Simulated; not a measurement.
# Re2Ga2Si2, a composed functional: a self-consistent calculation at fixed positions

Program: an electronic-structure code (development build), plane waves with its own PAW datasets. The cell is strained, with displaced atoms. It was generated, and needn't be a real material.

## Input

Lengths are in Å, energies in eV and positions fractional. Keys for the starting density, mixing and convergence are left out.

```yaml
crystal:
  lattice:
    - [3.289026, 0.029251, -0.034543]
    - [0.029251, 3.06497, -0.02728]
    - [-0.087098, -0.068785, 8.339083]
  atoms:
    - { symbol: Re, position: [0.755818, 0.760192, 0.729899] }
    - { symbol: Re, position: [0.253495, 0.261162, 0.271116] }
    - { symbol: Ga, position: [0.233787, 0.204102, 0.91341] }
    - { symbol: Ga, position: [0.754529, 0.779211, 0.08191] }
    - { symbol: Si, position: [0.748762, 0.74849, 0.422921] }
    - { symbol: Si, position: [0.241243, 0.281798, 0.573841] }
kpoints:
  mp_grid: { grid: [4, 4, 1], shift: [0, 0, 0] }
magnetization:
  spin_polarized: false
scf:
  occupations: { method: fermi_dirac }
hamiltonian:
  pseudopotentials: { kind: paw }
  xc:
    exchange: hjs_pbesol
    correlation: pbesol
    exx: { coeff: 0.185, omega: 0.155 }
basis:
  ecutwfc: 420
```

## Result

The hybrid ran on the mesh above. Its free energy and density were then corrected to a 6×6×2 mesh, by adding the change that a PBEsol run showed between the two meshes.

- Free energy: -30281.8281 eV per cell, -5046.9714 eV per atom (its zero depends on the PAW datasets)
- Valence electrons: 64
- k-points at the start of the run: 10
- Spin: not polarised

Electrons near each atom are the smooth valence density's integral over a sphere (radii in Å: Re 1.40, Ga 1.40, Si 1.40). The spheres may overlap, only waves up to 11 Å⁻¹ are summed, and the values aren't ionic charges.

| Atom | Electrons |
|---|---|
| Re 1 | 13.85 |
| Re 2 | 13.83 |
| Ga 3 | 12.39 |
| Ga 4 | 12.34 |
| Si 5 | 3.93 |
| Si 6 | 3.92 |

Long-wave Fourier components of the smooth valence density, as its integral over the cell times exp(-iG·r), in electrons:

| h k l | d, Å | Re | Im |
|---|---|---|---|
| 0 0 1 | 8.337 | 11.5 | 0.26 |
| 0 0 2 | 4.168 | -8.25 | 0.50 |
| 1 0 0 | 3.288 | 1.45 | 0.05 |
| 1 0 -1 | 3.081 | 7.53 | -0.66 |
| 0 1 0 | 3.064 | 4.01 | 0.25 |
| 1 0 1 | 3.037 | -5.44 | 1.13 |
| 0 1 -1 | 2.892 | 9.84 | -1.13 |
| 0 1 1 | 2.861 | -2.16 | 1.84 |
| 0 0 3 | 2.779 | 5.29 | -0.08 |
| 1 0 -2 | 2.608 | -16.7 | 0.00 |
| 1 0 2 | 2.556 | 17.3 | 0.81 |
| 0 1 -2 | 2.489 | -14.5 | -0.17 |
| 0 1 2 | 2.449 | 17.9 | 1.09 |
| 1 1 0 | 2.262 | -26.2 | -0.17 |

This state isn't known to be the ground state.
